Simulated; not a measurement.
# BaSb2O6, LDA: a self-consistent calculation at fixed positions

Program: an electronic-structure code (development build), plane waves with its own PAW datasets. The cell is a slab in vacuum. It was generated, and needn't be a real material.

## Input

Lengths are in Å, energies in eV and positions fractional. Keys for the starting density, mixing and convergence are left out.

```yaml
crystal:
  lattice:
    - [5.527297, 0.0, 0.0]
    - [2.852249, -4.615102, 0.0]
    - [0.0, 0.0, 12.839481]
  atoms:
    - { symbol: Ba, position: [0.98762, 0.050291, 0.377212] }
    - { symbol: Sb, position: [0.328413, 0.355692, 0.152788] }
    - { symbol: Sb, position: [0.652727, 0.706949, 0.156254] }
    - { symbol: O, position: [0.617009, 0.391032, 0.072826] }
    - { symbol: O, position: [0.365769, 0.023448, 0.071094] }
    - { symbol: O, position: [0.012511, 0.612334, 0.064314] }
    - { symbol: O, position: [0.658792, 0.020079, 0.231826] }
    - { symbol: O, position: [0.402647, 0.624588, 0.228326] }
    - { symbol: O, position: [0.987841, 0.389481, 0.226087] }
kpoints:
  mp_grid: { grid: [4, 4, 1], shift: [0.0, 0.0, 0.0] }
magnetization:
  spin_polarized: false
scf:
  occupations: { method: fermi_dirac }
  lower_state_search: "off"
hamiltonian:
  pseudopotentials: { kind: paw }
  xc: lda
basis:
  ecutwfc: 420
```

## Result

- Free energy: -21778.1843 eV per cell, -2419.7983 eV per atom (its zero depends on the PAW datasets)
- Energy extrapolated to zero smearing: -21778.1332 eV per cell
- Valence electrons: 76
- k-points at the start of the run: 10
- Spin: not polarised

Electrons near each atom are the smooth valence density's integral over a sphere (radii in Å: Ba 1.40, Sb 1.40, O 0.95). The spheres may overlap, only waves up to 11 Å⁻¹ are summed, and the values aren't ionic charges.

| Atom | Electrons |
|---|---|
| Ba 1 | 7.29 |
| Sb 2 | 14.01 |
| Sb 3 | 14.00 |
| O 4 | 5.60 |
| O 5 | 5.66 |
| O 6 | 5.63 |
| O 7 | 5.70 |
| O 8 | 5.77 |
| O 9 | 5.72 |

Long-wave Fourier components of the smooth valence density, as its integral over the cell times exp(-iG·r), in electrons:

| h k l | d, Å | Re | Im |
|---|---|---|---|
| 0 0 1 | 12.839 | 28.7 | -55.3 |
| 0 0 2 | 6.420 | -14.7 | -33.9 |
| 1 1 0 | 4.782 | -9.36 | 0.48 |
| 1 0 0 | 4.702 | -10.0 | 0.81 |
| 0 1 0 | 4.615 | -9.87 | -0.90 |
| 1 1 1 | 4.481 | -12.6 | 9.40 |
| 1 1 -1 | 4.481 | -13.3 | -5.30 |
| 1 0 1 | 4.415 | -11.1 | 7.19 |
| 1 0 -1 | 4.415 | -13.9 | -10.2 |
| 0 1 1 | 4.343 | -12.7 | 9.40 |
| 0 1 -1 | 4.343 | -12.1 | -6.37 |
| 0 0 3 | 4.280 | -19.3 | -9.51 |
| 1 1 2 | 3.835 | 5.35 | 16.3 |
| 1 1 -2 | 3.835 | 0.79 | -16.6 |

This state isn't known to be the ground state.
